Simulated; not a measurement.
# B, r2SCAN: a self-consistent calculation at fixed positions

Program: an electronic-structure code (development build), plane waves with its own PAW datasets. The cell is a known structure type with other elements put in, then strained and with its atoms displaced. It was generated, and needn't be a real material.

## Input

Lengths are in Å, energies in eV and positions fractional. Keys for the starting density, mixing and convergence are left out.

```yaml
crystal:
  lattice:
    - [-0.005769, 1.535161, 1.544019]
    - [1.542722, -0.002186, 1.540436]
    - [1.555573, 1.54443, -0.015037]
  atoms:
    - { symbol: B, position: [0.997357, 0.038526, 0.004642] }
kpoints:
  mp_grid: { grid: [10, 10, 10], shift: [0.0, 0.5, 0.5] }
magnetization:
  spin_polarized: false
scf:
  occupations: { method: fermi_dirac }
  lower_state_search: "off"
hamiltonian:
  pseudopotentials: { kind: paw }
  xc: r2scan
basis:
  ecutwfc: 500
```

## Result

- Free energy: -154.8485 eV per cell, -154.8485 eV per atom (its zero depends on the PAW datasets)
- Energy extrapolated to zero smearing: -154.8456 eV per cell
- Valence electrons: 3
- k-points at the start of the run: 500
- Spin: not polarised

Electrons near each atom are the smooth valence density's integral over a sphere (radii in Å: B 1.15). The spheres may overlap, only waves up to 11 Å⁻¹ are summed, and the values aren't ionic charges.

| Atom | Electrons |
|---|---|
| B 1 | 2.72 |

Long-wave Fourier components of the smooth valence density, as its integral over the cell times exp(-iG·r), in electrons:

| h k l | d, Å | Re | Im |
|---|---|---|---|
| 0 0 1 | 1.801 | 0.23 | -0.01 |
| 1 0 0 | 1.787 | 0.21 | 0.00 |
| 0 1 0 | 1.782 | 0.20 | -0.05 |
| 1 1 1 | 1.778 | 0.20 | -0.05 |
| 1 0 -1 | 1.103 | -0.04 | 0.00 |
| 0 1 -1 | 1.097 | -0.04 | 0.01 |
| 1 1 2 | 1.096 | -0.04 | 0.01 |
| 1 -1 0 | 1.091 | -0.04 | -0.01 |
| 1 2 1 | 1.090 | -0.04 | 0.02 |
| 2 1 1 | 1.089 | -0.04 | 0.01 |
| 0 1 2 | 0.940 | -0.04 | 0.01 |
| 1 1 -1 | 0.940 | -0.04 | 0.01 |
| 1 -1 -1 | 0.936 | -0.04 | -0.01 |
| 2 1 0 | 0.935 | -0.04 | 0.01 |

This state isn't known to be the ground state.
